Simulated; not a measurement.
# Fe2Rb2S4, r2SCAN +U: a self-consistent calculation at fixed positions

Program: an electronic-structure code (development build), plane waves with its own PAW datasets. The cell matches entry 1008342 of the Crystallography Open Database, at 0.992 times its volume per atom.

## Input

Lengths are in Å, energies in eV and positions fractional. Keys for the starting density, mixing and convergence are left out.

```yaml
crystal:
  lattice:
    - [3.58495853, 5.79407889, 0.0]
    - [3.58495853, -5.79407889, 0.0]
    - [2.0481089, 0.0, -5.01875244]
  atoms:
    - { symbol: Fe, position: [0.0, 0.0, 0.75] }
    - { symbol: Fe, position: [0.0, 0.0, 0.25] }
    - { symbol: Rb, position: [0.354, 0.646, 0.75] }
    - { symbol: Rb, position: [0.646, 0.354, 0.25] }
    - { symbol: S, position: [0.299, 0.079, 0.93] }
    - { symbol: S, position: [0.921, 0.701, 0.57] }
    - { symbol: S, position: [0.701, 0.921, 0.07] }
    - { symbol: S, position: [0.079, 0.299, 0.43] }
kpoints:
  mp_grid: { grid: [3, 3, 4], shift: [0.0, 0.0, 0.0] }
magnetization:
  spin_polarized: true
scf:
  occupations: { method: fermi_dirac }
hamiltonian:
  pseudopotentials: { kind: paw }
  xc: r2scan
  hubbard:
    projectors: all-electron-ortho-atomic
    sites: [{ species: Fe, l: d, u: 3.05, j: 0.51 }]
basis:
  ecutwfc: 500
```

## Result

- Free energy: -19156.5018 eV per cell, -2394.5627 eV per atom (its zero depends on the PAW datasets)
- Energy extrapolated to zero smearing: -19156.5017 eV per cell
- Valence electrons: 74
- k-points at the start of the run: 19 (the crystal's symmetry wasn't imposed)
- Spin: collinear
- Total spin moment of the cell: about 0.0 μB

Electrons near each atom are the smooth valence density's integral over a sphere (radii in Å: Fe 1.40, Rb 1.40, S 1.32). The spheres may overlap, only waves up to 11 Å⁻¹ are summed, and the values aren't ionic charges. The spin moments are the program's own, from other spheres that don't overlap.

| Atom | Electrons | Spin moment, μB |
|---|---|---|
| Fe 1 | 15.79 | 3.46 |
| Fe 2 | 15.79 | -3.46 |
| Rb 3 | 7.46 | 0.00 |
| Rb 4 | 7.46 | 0.00 |
| S 5 | 5.44 | -0.03 |
| S 6 | 5.44 | -0.03 |
| S 7 | 5.44 | 0.03 |
| S 8 | 5.44 | 0.03 |

Long-wave Fourier components of the smooth valence density, as its integral over the cell times exp(-iG·r), in electrons:

| h k l | d, Å | Re | Im |
|---|---|---|---|
| 1 -1 0 | 5.794 | 28.6 | 0.00 |
| 0 1 0 | 5.760 | 25.7 | 0.00 |
| 1 0 0 | 5.760 | 25.7 | 0.00 |
| 0 1 1 | 4.605 | -2.19 | 0.00 |
| 1 0 1 | 4.605 | 2.19 | 0.00 |
| 1 -1 1 | 3.793 | -4.17 | 0.00 |
| 1 -1 -1 | 3.793 | 4.17 | 0.00 |
| 1 -2 0 | 3.339 | 30.2 | 0.00 |
| 2 -1 0 | 3.339 | 30.2 | 0.00 |
| 1 1 0 | 3.319 | 24.3 | 0.00 |
| 0 1 -1 | 3.288 | 15.2 | 0.00 |
| 1 0 -1 | 3.288 | -15.2 | 0.00 |
| 1 -2 -1 | 3.061 | 3.35 | 0.00 |
| 2 -1 1 | 3.061 | -3.35 | 0.00 |

This state isn't known to be the ground state.
